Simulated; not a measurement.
# Ba2As2In2, PBE: a self-consistent calculation at fixed positions

Program: an electronic-structure code (development build), plane waves with its own PAW datasets. The cell is a known structure type with other elements put in, then strained and with its atoms displaced. It was generated, and needn't be a real material.

## Input

Lengths are in Å, energies in eV and positions fractional. Keys for the starting density, mixing and convergence are left out.

```yaml
crystal:
  lattice:
    - [4.141865, -9.2e-05, -0.087785]
    - [-2.071013, 3.56352, 0.035058]
    - [-0.274809, -0.031933, 12.986218]
  atoms:
    - { symbol: Ba, position: [0.355624, 0.661977, 0.993455] }
    - { symbol: Ba, position: [0.706635, 0.417033, 0.487232] }
    - { symbol: As, position: [0.377315, 0.736219, 0.664347] }
    - { symbol: As, position: [0.639078, 0.327565, 0.16095] }
    - { symbol: In, position: [0.014935, 0.967829, 0.2687] }
    - { symbol: In, position: [0.006371, 0.989721, 0.763319] }
kpoints:
  mp_grid: { grid: [5, 5, 2], shift: [0.0, 0.5, 0.5] }
magnetization:
  spin_polarized: false
scf:
  occupations: { method: fermi_dirac }
  lower_state_search: "off"
hamiltonian:
  pseudopotentials: { kind: paw }
  xc: pbe
basis:
  ecutwfc: 420
```

## Result

- Free energy: -32810.4209 eV per cell, -5468.4035 eV per atom (its zero depends on the PAW datasets)
- Energy extrapolated to zero smearing: -32810.4143 eV per cell
- Valence electrons: 76
- k-points at the start of the run: 25
- Spin: not polarised

Electrons near each atom are the smooth valence density's integral over a sphere (radii in Å: Ba 1.40, As 1.40, In 1.40). The spheres may overlap, only waves up to 11 Å⁻¹ are summed, and the values aren't ionic charges.

| Atom | Electrons |
|---|---|
| Ba 1 | 7.39 |
| Ba 2 | 7.38 |
| As 3 | 14.13 |
| As 4 | 14.12 |
| In 5 | 11.47 |
| In 6 | 11.50 |

Long-wave Fourier components of the smooth valence density, as its integral over the cell times exp(-iG·r), in electrons:

| h k l | d, Å | Re | Im |
|---|---|---|---|
| 0 0 1 | 12.977 | -0.13 | -0.15 |
| 0 0 2 | 6.489 | -19.7 | -18.0 |
| 0 0 3 | 4.326 | 1.10 | -1.72 |
| 1 -1 0 | 3.580 | 2.98 | -5.29 |
| 1 0 0 | 3.579 | -1.91 | 0.35 |
| 0 1 0 | 3.563 | 4.73 | 5.11 |
| 1 0 -1 | 3.485 | -15.4 | 1.71 |
| 1 -1 -1 | 3.481 | 18.9 | 0.74 |
| 0 1 -1 | 3.441 | 15.7 | -9.15 |
| 0 1 1 | 3.432 | -17.9 | -1.28 |
| 1 -1 1 | 3.421 | -17.2 | -3.56 |
| 1 0 1 | 3.416 | 12.3 | 0.33 |
| 0 0 4 | 3.244 | 9.58 | 12.5 |
| 1 0 -2 | 3.187 | -13.1 | -14.1 |

This state isn't known to be the ground state.
